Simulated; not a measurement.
# S2Br8La4, a composed functional: a self-consistent calculation at fixed positions

Program: an electronic-structure code (development build), plane waves with its own PAW datasets. The cell is a known structure type with other elements put in, at an estimated volume. It was generated, and needn't be a real material.

## Input

Lengths are in Å, energies in eV and positions fractional. Keys for the starting density, mixing and convergence are left out.

```yaml
crystal:
  lattice:
    - [0.0, 6.717698, 0.0]
    - [7.983327, -3.358849, 0.0]
    - [1.033935, 0.0, -7.304119]
  atoms:
    - { symbol: S, position: [0.9336, 0.0, 0.75] }
    - { symbol: S, position: [0.0664, 0.0, 0.25] }
    - { symbol: Br, position: [0.30485, 0.8225, 0.9248] }
    - { symbol: Br, position: [0.48235, 0.1775, 0.5752] }
    - { symbol: Br, position: [0.69515, 0.1775, 0.0752] }
    - { symbol: Br, position: [0.51765, 0.8225, 0.4248] }
    - { symbol: Br, position: [0.13941, 0.44102, 0.6807] }
    - { symbol: Br, position: [0.69839, 0.55898, 0.8193] }
    - { symbol: Br, position: [0.86059, 0.55898, 0.3193] }
    - { symbol: Br, position: [0.30161, 0.44102, 0.1807] }
    - { symbol: La, position: [0.31489, 0.21498, 0.92196] }
    - { symbol: La, position: [0.09991, 0.78502, 0.57804] }
    - { symbol: La, position: [0.68511, 0.78502, 0.07804] }
    - { symbol: La, position: [0.90009, 0.21498, 0.42196] }
kpoints:
  mp_grid: { grid: [3, 3, 3], shift: [0.0, 0.0, 0.0] }
magnetization:
  spin_polarized: false
scf:
  occupations: { method: fermi_dirac }
  lower_state_search: "off"
hamiltonian:
  pseudopotentials: { kind: paw }
  xc:
    exchange: { pbe: { weight: 1.0, kappa: 0.798, mu: 0.2273 } }
    correlation: { pbe: { weight: 1.0, beta: 0.0418 } }
basis:
  ecutwfc: 420
```

## Result

- Free energy: -49291.2372 eV per cell, -3520.8027 eV per atom (its zero depends on the PAW datasets)
- Energy extrapolated to zero smearing: -49291.2372 eV per cell
- Valence electrons: 112
- k-points at the start of the run: 10
- Spin: not polarised

Electrons near each atom are the smooth valence density's integral over a sphere (radii in Å: S 1.32, Br 1.40, La 1.40). The spheres may overlap, only waves up to 11 Å⁻¹ are summed, and the values aren't ionic charges.

| Atom | Electrons |
|---|---|
| S 1 | 5.38 |
| S 2 | 5.38 |
| Br 3 | 6.17 |
| Br 4 | 6.17 |
| Br 5 | 6.17 |
| Br 6 | 6.17 |
| Br 7 | 6.17 |
| Br 8 | 6.17 |
| Br 9 | 6.17 |
| Br 10 | 6.17 |
| La 11 | 8.16 |
| La 12 | 8.16 |
| La 13 | 8.16 |
| La 14 | 8.16 |

Long-wave Fourier components of the smooth valence density, as its integral over the cell times exp(-iG·r), in electrons:

| h k l | d, Å | Re | Im |
|---|---|---|---|
| 0 1 0 | 7.904 | 6.66 | 0.00 |
| 1 0 0 | 6.183 | 4.48 | 0.00 |
| 1 -1 0 | 6.183 | 4.48 | 0.00 |
| 1 0 1 | 4.852 | -3.62 | 0.00 |
| 1 -1 -1 | 4.852 | 3.62 | 0.00 |
| 1 0 -1 | 4.596 | -21.4 | 0.00 |
| 1 -1 1 | 4.596 | 21.4 | 0.00 |
| 1 1 0 | 4.146 | -2.13 | 0.00 |
| 1 -2 0 | 4.146 | -2.13 | 0.00 |
| 0 2 0 | 3.952 | -11.0 | 0.00 |
| 1 1 1 | 3.790 | -9.22 | 0.00 |
| 1 -2 -1 | 3.790 | 9.22 | 0.00 |
| 0 0 2 | 3.652 | 3.59 | 0.00 |
| 0 1 2 | 3.508 | 9.53 | 0.00 |

This state isn't known to be the ground state.
